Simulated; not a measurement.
# Tl2Zn2, a composed functional: a self-consistent calculation at fixed positions

Program: an electronic-structure code (development build), plane waves with its own PAW datasets. The cell is a known structure type with other elements put in, at an estimated volume. It was generated, and needn't be a real material.

## Input

Lengths are in Å, energies in eV and positions fractional. Keys for the starting density, mixing and convergence are left out.

```yaml
crystal:
  lattice:
    - [2.261342, 3.916757, 0.0]
    - [-2.261342, 3.916757, 0.0]
    - [0.0, 0.0, 7.291048]
  atoms:
    - { symbol: Tl, position: [0.3333, 0.3334, 0.382] }
    - { symbol: Tl, position: [0.6666, 0.6667, 0.882] }
    - { symbol: Zn, position: [0.3333, 0.3334, 0.0] }
    - { symbol: Zn, position: [0.6666, 0.6667, 0.5] }
kpoints:
  mp_grid: { grid: [5, 5, 3], shift: [0.0, 0.0, 0.5] }
magnetization:
  spin_polarized: false
scf:
  occupations: { method: fermi_dirac }
  lower_state_search: "off"
hamiltonian:
  pseudopotentials: { kind: paw }
  xc: { exchange: rpw86, correlation: lyp }
basis:
  ecutwfc: 420
```

## Result

- Free energy: -29720.6530 eV per cell, -7430.1632 eV per atom (its zero depends on the PAW datasets)
- Energy extrapolated to zero smearing: -29720.6214 eV per cell
- Valence electrons: 50
- k-points at the start of the run: 18
- Spin: not polarised

Electrons near each atom are the smooth valence density's integral over a sphere (radii in Å: Tl 1.40, Zn 1.40). The spheres may overlap, only waves up to 11 Å⁻¹ are summed, and the values aren't ionic charges.

| Atom | Electrons |
|---|---|
| Tl 1 | 11.30 |
| Tl 2 | 11.30 |
| Zn 3 | 11.13 |
| Zn 4 | 11.13 |

Long-wave Fourier components of the smooth valence density, as its integral over the cell times exp(-iG·r), in electrons:

| h k l | d, Å | Re | Im |
|---|---|---|---|
| 0 1 0 | 3.917 | -18.3 | 0.01 |
| 1 0 0 | 3.917 | -18.3 | -0.01 |
| 1 1 0 | 3.917 | -18.2 | 0.00 |
| 0 0 2 | 3.646 | 20.0 | 16.4 |
| 0 1 1 | 3.450 | -9.21 | -5.60 |
| 0 1 -1 | 3.450 | 9.20 | -5.60 |
| 1 0 1 | 3.450 | -9.20 | -5.60 |
| 1 0 -1 | 3.450 | 9.21 | -5.60 |
| 1 1 1 | 3.450 | 9.21 | 5.60 |
| 1 1 -1 | 3.450 | -9.21 | 5.60 |
| 0 1 2 | 2.668 | -8.40 | -5.97 |
| 0 1 -2 | 2.668 | -8.40 | 5.98 |
| 1 0 2 | 2.668 | -8.40 | -5.98 |
| 1 0 -2 | 2.668 | -8.40 | 5.97 |

This state isn't known to be the ground state.
